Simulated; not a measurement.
# ErB6, PBE: a self-consistent calculation at fixed positions

Program: an electronic-structure code (development build), plane waves with its own PAW datasets. The cell is strained, with displaced atoms. It was generated, and needn't be a real material.

## Input

Lengths are in Å, energies in eV and positions fractional. Keys for the starting density, mixing and convergence are left out.

```yaml
crystal:
  lattice:
    - [4.258403, 0.149507, -0.079821]
    - [0.149507, 4.028225, -0.035678]
    - [-0.079821, -0.035678, 4.158454]
  atoms:
    - { symbol: Er, position: [0.999399, 0.013933, 0.001024] }
    - { symbol: B, position: [0.516425, 0.536325, 0.244301] }
    - { symbol: B, position: [0.491475, 0.489522, 0.827997] }
    - { symbol: B, position: [0.174562, 0.504587, 0.484589] }
    - { symbol: B, position: [0.793463, 0.46964, 0.480705] }
    - { symbol: B, position: [0.510533, 0.181493, 0.474089] }
    - { symbol: B, position: [0.499209, 0.806743, 0.529554] }
kpoints:
  mp_grid: { grid: [4, 5, 4], shift: [0.0, 0.5, 0.0] }
magnetization:
  spin_polarized: false
scf:
  occupations: { method: fermi_dirac }
  lower_state_search: "off"
hamiltonian:
  pseudopotentials: { kind: paw }
  xc: pbe
basis:
  ecutwfc: 420
```

## Result

- Free energy: -13022.9273 eV per cell, -1860.4182 eV per atom (its zero depends on the PAW datasets)
- Energy extrapolated to zero smearing: -13022.6509 eV per cell
- Valence electrons: 40
- k-points at the start of the run: 42
- Spin: not polarised

Electrons near each atom are the smooth valence density's integral over a sphere (radii in Å: Er 1.40, B 1.15). The spheres may overlap, only waves up to 11 Å⁻¹ are summed, and the values aren't ionic charges.

| Atom | Electrons |
|---|---|
| Er 1 | 19.91 |
| B 2 | 3.88 |
| B 3 | 3.14 |
| B 4 | 3.27 |
| B 5 | 3.70 |
| B 6 | 3.58 |
| B 7 | 3.71 |

Long-wave Fourier components of the smooth valence density, as its integral over the cell times exp(-iG·r), in electrons:

| h k l | d, Å | Re | Im |
|---|---|---|---|
| 1 0 0 | 4.248 | 10.5 | 0.47 |
| 0 0 1 | 4.156 | 10.2 | -0.77 |
| 0 1 0 | 4.020 | 10.6 | -1.43 |
| 1 1 0 | 3.030 | 15.6 | -1.78 |
| 1 0 -1 | 3.027 | 15.5 | -0.18 |
| 1 0 1 | 2.917 | 15.6 | -0.22 |
| 0 1 -1 | 2.912 | 15.2 | -1.51 |
| 0 1 1 | 2.867 | 14.9 | -0.66 |
| 1 -1 0 | 2.821 | 14.1 | 1.47 |
| 1 1 -1 | 2.494 | 14.8 | -0.69 |
| 1 1 1 | 2.405 | 13.8 | -1.03 |
| 1 -1 -1 | 2.349 | 14.3 | 1.26 |
| 1 -1 1 | 2.319 | 13.7 | 0.92 |
| 2 0 0 | 2.124 | 12.7 | -0.29 |

This state isn't known to be the ground state.
